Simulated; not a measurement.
# Si2Ni4O8, r2SCAN: a self-consistent calculation at fixed positions

Program: an electronic-structure code (development build), plane waves with its own PAW datasets. The cell is a known structure type with other elements put in, then strained and with its atoms displaced. It was generated, and needn't be a real material.

## Input

Lengths are in Å, energies in eV and positions fractional. Keys for the starting density, mixing and convergence are left out.

```yaml
crystal:
  lattice:
    - [0.020433, 5.547706, -0.00819]
    - [4.792542, -2.755996, -0.0638]
    - [0.065801, 0.006937, -4.626774]
  atoms:
    - { symbol: Si, position: [0.330294, 0.672795, 0.083473] }
    - { symbol: Si, position: [0.673582, 0.333256, 0.899971] }
    - { symbol: Ni, position: [0.000358, 0.998228, 0.990306] }
    - { symbol: Ni, position: [0.498949, 0.00082, 0.489924] }
    - { symbol: Ni, position: [0.502867, 0.506159, 0.49448] }
    - { symbol: Ni, position: [0.996836, 0.496296, 0.503705] }
    - { symbol: O, position: [0.829141, 0.628334, 0.780379] }
    - { symbol: O, position: [0.180866, 0.374009, 0.20783] }
    - { symbol: O, position: [0.337571, 0.681963, 0.765672] }
    - { symbol: O, position: [0.692893, 0.342725, 0.241689] }
    - { symbol: O, position: [0.362536, 0.187674, 0.781388] }
    - { symbol: O, position: [0.177492, 0.806637, 0.207902] }
    - { symbol: O, position: [0.646262, 0.822915, 0.215924] }
    - { symbol: O, position: [0.81589, 0.178412, 0.754035] }
kpoints:
  mp_grid: { grid: [4, 4, 4], shift: [0.0, 0.5, 0.0] }
magnetization:
  spin_polarized: false
scf:
  occupations: { method: fermi_dirac, width: 0.0519 }
  lower_state_search: "off"
hamiltonian:
  pseudopotentials: { kind: paw }
  xc: r2scan
basis:
  ecutwfc: 500
```

## Result

- Free energy: -29204.8984 eV per cell, -2086.0642 eV per atom (its zero depends on the PAW datasets)
- Energy extrapolated to zero smearing: -29204.8226 eV per cell
- Valence electrons: 128
- k-points at the start of the run: 32
- Spin: not polarised

Electrons near each atom are the smooth valence density's integral over a sphere (radii in Å: Si 1.40, Ni 1.38, O 0.95). The spheres may overlap, only waves up to 11 Å⁻¹ are summed, and the values aren't ionic charges.

| Atom | Electrons |
|---|---|
| Si 1 | 9.49 |
| Si 2 | 8.71 |
| Ni 3 | 17.85 |
| Ni 4 | 18.27 |
| Ni 5 | 18.13 |
| Ni 6 | 18.59 |
| O 7 | 6.00 |
| O 8 | 5.96 |
| O 9 | 6.06 |
| O 10 | 5.97 |
| O 11 | 5.91 |
| O 12 | 6.01 |
| O 13 | 5.89 |
| O 14 | 5.96 |

Long-wave Fourier components of the smooth valence density, as the integral over the cell of the density times exp(-iG·r), in electrons:

| h k l | d, Å | Re | Im |
|---|---|---|---|
| 1 0 0 | 4.819 | -4.22 | 1.02 |
| 0 1 0 | 4.801 | -6.23 | 0.92 |
| 1 -1 0 | 4.788 | -7.41 | 0.23 |
| 0 0 1 | 4.625 | -20.9 | 0.22 |
| 0 1 1 | 3.379 | 30.1 | 2.10 |
| 1 0 1 | 3.365 | 25.1 | -0.30 |
| 1 -1 -1 | 3.346 | 23.8 | -1.52 |
| 1 0 -1 | 3.309 | 29.4 | -3.66 |
| 1 -1 1 | 3.308 | 30.7 | 0.44 |
| 0 1 -1 | 3.285 | 23.3 | 0.34 |
| 1 1 0 | 2.781 | 2.14 | -1.33 |
| 2 -1 0 | 2.774 | 1.93 | -1.40 |
| 1 -2 0 | 2.764 | 2.72 | -0.02 |
| 1 1 1 | 2.411 | 23.6 | 2.51 |

This state isn't known to be the ground state. Spin polarisation was switched off, and a magnetic state may lie much lower.
